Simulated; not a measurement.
# BiCl6, PBE: a self-consistent calculation at fixed positions

Program: an electronic-structure code (development build), plane waves with its own PAW datasets. The cell is a known structure type with other elements put in, then strained and with its atoms displaced. It was generated, and needn't be a real material.

## Input

Lengths are in Å, energies in eV and positions fractional. Keys for the starting density, mixing and convergence are left out.

```yaml
crystal:
  lattice:
    - [3.267079, 5.395748, 0.127471]
    - [-3.056341, 5.274079, 0.153988]
    - [-3.150804, 1.865873, 5.811621]
  atoms:
    - { symbol: Bi, position: [0.030726, 0.997174, 0.977707] }
    - { symbol: Cl, position: [0.341402, 0.8874, 0.22421] }
    - { symbol: Cl, position: [0.780041, 0.1136, 0.244986] }
    - { symbol: Cl, position: [0.030345, 0.574089, 0.218621] }
    - { symbol: Cl, position: [0.703365, 0.116666, 0.817345] }
    - { symbol: Cl, position: [0.19822, 0.865142, 0.779371] }
    - { symbol: Cl, position: [0.901098, 0.478546, 0.737609] }
kpoints:
  mp_grid: { grid: [4, 4, 3], shift: [0.5, 0.5, 0.5] }
magnetization:
  spin_polarized: false
scf:
  occupations: { method: methfessel_paxton, width: 0.0284 }
  lower_state_search: "off"
hamiltonian:
  pseudopotentials: { kind: paw }
  xc: pbe
basis:
  ecutwfc: 420
```

## Result

- Free energy: -18866.8315 eV per cell, -2695.2616 eV per atom (its zero depends on the PAW datasets)
- Energy extrapolated to zero smearing: -18866.8310 eV per cell
- Valence electrons: 57
- k-points at the start of the run: 24
- Spin: not polarised

Electrons near each atom are the smooth valence density's integral over a sphere (radii in Å: Bi 1.40, Cl 1.28). The spheres may overlap, only waves up to 11 Å⁻¹ are summed, and the values aren't ionic charges.

| Atom | Electrons |
|---|---|
| Bi 1 | 14.36 |
| Cl 2 | 6.32 |
| Cl 3 | 6.12 |
| Cl 4 | 6.26 |
| Cl 5 | 6.73 |
| Cl 6 | 6.73 |
| Cl 7 | 6.33 |

Long-wave Fourier components of the smooth valence density, as its integral over the cell times exp(-iG·r), in electrons:

| h k l | d, Å | Re | Im |
|---|---|---|---|
| 0 0 1 | 5.745 | 17.2 | 1.19 |
| 1 0 0 | 5.295 | 19.7 | 0.88 |
| 0 1 1 | 5.155 | 16.3 | 0.42 |
| 1 1 0 | 5.015 | 15.2 | -1.59 |
| 1 1 1 | 4.641 | 14.9 | 3.56 |
| 1 0 -1 | 4.616 | 13.1 | -4.71 |
| 0 1 0 | 4.473 | 15.9 | 2.13 |
| 1 0 1 | 3.430 | 6.40 | 0.79 |
| 0 1 2 | 3.413 | 7.36 | 4.61 |
| 1 1 -1 | 3.267 | 7.21 | -3.02 |
| 1 -1 -1 | 3.160 | 0.68 | -3.63 |
| 2 1 0 | 3.149 | -4.53 | -2.01 |
| 1 2 1 | 3.045 | -0.59 | 0.20 |
| 1 1 2 | 2.966 | 3.09 | 5.05 |

This state isn't known to be the ground state.
